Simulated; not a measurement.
# Cu2Ga2O4, a composed functional: a self-consistent calculation at fixed positions

Program: an electronic-structure code (development build), plane waves with its own PAW datasets. The cell is a known structure type with other elements put in, then strained and with its atoms displaced. It was generated, and needn't be a real material.

## Input

Lengths are in Å, energies in eV and positions fractional. Keys for the starting density, mixing and convergence are left out.

```yaml
crystal:
  lattice:
    - [1.65141, 2.742484, -0.052161]
    - [-1.611327, 2.719343, -0.122583]
    - [0.248825, -0.356476, 11.345316]
  atoms:
    - { symbol: Cu, position: [0.342092, 0.32182, 0.24792] }
    - { symbol: Cu, position: [0.665798, 0.682512, 0.748291] }
    - { symbol: Ga, position: [0.001945, 0.993713, 0.999521] }
    - { symbol: Ga, position: [0.98057, 0.017371, 0.499769] }
    - { symbol: O, position: [0.334374, 0.349, 0.081732] }
    - { symbol: O, position: [0.662576, 0.688175, 0.585569] }
    - { symbol: O, position: [0.331056, 0.349855, 0.402039] }
    - { symbol: O, position: [0.655811, 0.674828, 0.906001] }
kpoints:
  mp_grid: { grid: [6, 6, 2], shift: [0.5, 0.5, 0.5] }
magnetization:
  spin_polarized: false
scf:
  occupations: { method: fermi_dirac, width: 0.0635 }
  lower_state_search: "off"
hamiltonian:
  pseudopotentials: { kind: paw }
  xc: { exchange: b88, correlation: pbe }
basis:
  ecutwfc: 420
```

## Result

- Free energy: -23127.2021 eV per cell, -2890.9003 eV per atom (its zero depends on the PAW datasets)
- Energy extrapolated to zero smearing: -23127.2012 eV per cell
- Valence electrons: 88
- k-points at the start of the run: 36
- Spin: not polarised

Electrons near each atom are the smooth valence density's integral over a sphere (radii in Å: Cu 1.40, Ga 1.40, O 0.95). The spheres may overlap, only waves up to 11 Å⁻¹ are summed, and the values aren't ionic charges.

| Atom | Electrons |
|---|---|
| Cu 1 | 19.09 |
| Cu 2 | 19.06 |
| Ga 3 | 12.23 |
| Ga 4 | 12.13 |
| O 5 | 5.70 |
| O 6 | 5.69 |
| O 7 | 5.70 |
| O 8 | 5.70 |

Long-wave Fourier components of the smooth valence density, as the integral over the cell of the density times exp(-iG·r), in electrons:

| h k l | d, Å | Re | Im |
|---|---|---|---|
| 0 0 1 | 11.320 | 0.20 | 0.02 |
| 0 0 2 | 5.660 | -2.68 | 0.06 |
| 0 0 3 | 3.773 | 0.62 | 0.13 |
| 0 0 4 | 2.830 | 35.1 | -0.14 |
| 1 0 0 | 2.819 | -6.43 | 1.09 |
| 0 1 0 | 2.778 | -3.22 | 0.39 |
| 0 1 -1 | 2.743 | 32.6 | -0.57 |
| 1 0 1 | 2.739 | -31.5 | -1.38 |
| 1 0 -1 | 2.732 | 31.0 | -2.16 |
| 1 1 0 | 2.727 | -6.09 | 1.50 |
| 1 1 -1 | 2.690 | -30.4 | 1.91 |
| 0 1 1 | 2.655 | -32.6 | 1.61 |
| 1 1 1 | 2.613 | 30.5 | -0.91 |
| 0 1 -2 | 2.566 | 24.2 | -0.16 |

This state isn't known to be the ground state.
